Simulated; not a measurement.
# Mg2Sn2Li, a composed functional: a self-consistent calculation at fixed positions

Program: an electronic-structure code (development build), plane waves with its own PAW datasets. The cell is a known structure type with other elements put in, at an estimated volume. It was generated, and needn't be a real material.

## Input

Lengths are in Å, energies in eV and positions fractional. Keys for the starting density, mixing and convergence are left out.

```yaml
crystal:
  lattice:
    - [4.391143, 0.0, 0.0]
    - [-2.195571, 3.802842, 0.0]
    - [0.0, 0.0, 7.315457]
  atoms:
    - { symbol: Mg, position: [0.3333, 0.6667, 0.6286] }
    - { symbol: Mg, position: [0.6667, 0.3333, 0.3714] }
    - { symbol: Sn, position: [0.3333, 0.6667, 0.2571] }
    - { symbol: Sn, position: [0.6667, 0.3333, 0.7429] }
    - { symbol: Li, position: [0.0, 0.0, 0.0] }
kpoints:
  mp_grid: { grid: [3, 3, 2], shift: [0, 0, 0] }
magnetization:
  spin_polarized: false
scf:
  occupations: { method: fermi_dirac }
hamiltonian:
  pseudopotentials: { kind: paw }
  xc: { exchange: pbe, correlation: pbe, exx: { coeff: 0.164 } }
basis:
  ecutwfc: 420
```

## Result

The hybrid ran on the mesh above. Its free energy and density were then corrected to a 5×5×3 mesh, by adding the change that a PBE run showed between the two meshes.

- Free energy: -16104.6931 eV per cell, -3220.9386 eV per atom (its zero depends on the PAW datasets)
- Valence electrons: 51
- k-points at the start of the run: 8
- Spin: not polarised

Electrons near each atom are the smooth valence density's integral over a sphere (radii in Å: Mg 1.40, Sn 1.40, Li 1.40). The spheres may overlap, only waves up to 11 Å⁻¹ are summed, and the values aren't ionic charges.

| Atom | Electrons |
|---|---|
| Mg 1 | 9.17 |
| Mg 2 | 9.17 |
| Sn 3 | 12.37 |
| Sn 4 | 12.37 |
| Li 5 | 2.43 |

Long-wave Fourier components of the smooth valence density, as its integral over the cell times exp(-iG·r), in electrons:

| h k l | d, Å | Re | Im |
|---|---|---|---|
| 0 0 1 | 7.316 | -11.2 | 0.00 |
| 1 0 0 | 3.803 | -15.5 | 0.00 |
| 0 1 0 | 3.803 | -15.5 | 0.00 |
| 1 -1 0 | 3.803 | -15.5 | 0.00 |
| 0 0 2 | 3.658 | -17.7 | 0.00 |
| 0 1 1 | 3.374 | 13.6 | 0.00 |
| 0 1 -1 | 3.374 | 1.28 | 0.00 |
| 1 0 1 | 3.374 | 1.28 | 0.00 |
| 1 0 -1 | 3.374 | 13.6 | 0.00 |
| 1 -1 1 | 3.374 | 13.6 | 0.00 |
| 1 -1 -1 | 3.374 | 1.28 | 0.00 |
| 1 0 2 | 2.636 | -1.23 | 0.00 |
| 1 0 -2 | 2.636 | 19.5 | 0.00 |
| 0 1 2 | 2.636 | 19.5 | 0.00 |

This state isn't known to be the ground state.
